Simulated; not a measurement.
# S6Nb2In, PBE: a self-consistent calculation at fixed positions

Program: an electronic-structure code (development build), plane waves with its own PAW datasets. The cell is a crystal's, with a point defect. It was generated, and needn't be a real material.

## Input

Lengths are in Å, energies in eV and positions fractional. Keys for the starting density, mixing and convergence are left out.

```yaml
crystal:
  lattice:
    - [6.945173, -0.008255, 0.073951]
    - [-3.479736, 5.652698, -0.096206]
    - [-3.413083, 1.829744, 5.584139]
  atoms:
    - { symbol: S, position: [0.807599, 0.738212, 0.68066] }
    - { symbol: S, position: [0.290094, 0.274578, 0.830801] }
    - { symbol: S, position: [0.654394, 0.212898, 0.730022] }
    - { symbol: S, position: [0.208743, 0.219889, 0.260436] }
    - { symbol: S, position: [0.795961, 0.676415, 0.308947] }
    - { symbol: S, position: [0.331006, 0.845051, 0.182825] }
    - { symbol: Nb, position: [0.990663, 0.991821, 0.994745] }
    - { symbol: Nb, position: [0.473422, 0.454, 0.502881] }
    - { symbol: In, position: [0.759852, 0.239815, 0.229318] }
kpoints:
  mp_grid: { grid: [3, 4, 3], shift: [0.5, 0.5, 0.0] }
magnetization:
  spin_polarized: false
scf:
  occupations: { method: fermi_dirac }
  lower_state_search: "off"
hamiltonian:
  pseudopotentials: { kind: paw }
  xc: pbe
total_charge: 1
basis:
  ecutwfc: 420
```

## Result

- Free energy: -20122.8628 eV per cell, -2235.8736 eV per atom (its zero depends on the PAW datasets)
- Energy extrapolated to zero smearing: -20122.7739 eV per cell
- Valence electrons: 74
- k-points at the start of the run: 18
- Spin: not polarised

Electrons near each atom are the smooth valence density's integral over a sphere (radii in Å: S 1.32, Nb 1.40, In 1.40). The spheres may overlap, only waves up to 11 Å⁻¹ are summed, and the values aren't ionic charges.

| Atom | Electrons |
|---|---|
| S 1 | 5.27 |
| S 2 | 5.30 |
| S 3 | 5.46 |
| S 4 | 5.47 |
| S 5 | 5.17 |
| S 6 | 5.15 |
| Nb 7 | 11.23 |
| Nb 8 | 11.75 |
| In 9 | 11.12 |

Long-wave Fourier components of the smooth valence density, as its integral over the cell times exp(-iG·r), in electrons:

| h k l | d, Å | Re | Im |
|---|---|---|---|
| 0 0 1 | 5.639 | 0.95 | -10.3 |
| 1 0 0 | 5.593 | -1.21 | 8.95 |
| 1 -1 -1 | 5.538 | -5.95 | -7.60 |
| 0 1 0 | 5.391 | 2.46 | -13.8 |
| 1 -1 0 | 4.919 | 16.8 | -6.87 |
| 1 0 -1 | 4.827 | 14.3 | -0.79 |
| 0 1 1 | 4.653 | 16.5 | -2.67 |
| 2 -1 -1 | 3.472 | 17.6 | -2.34 |
| 1 0 1 | 3.452 | 16.6 | -4.55 |
| 0 1 -1 | 3.419 | 19.2 | 0.64 |
| 1 -1 -2 | 3.395 | 19.2 | -5.91 |
| 1 -2 -1 | 3.313 | 15.6 | -5.02 |
| 1 1 0 | 3.307 | 14.1 | 3.59 |
| 2 -1 0 | 2.985 | 5.70 | -7.99 |

This state isn't known to be the ground state.
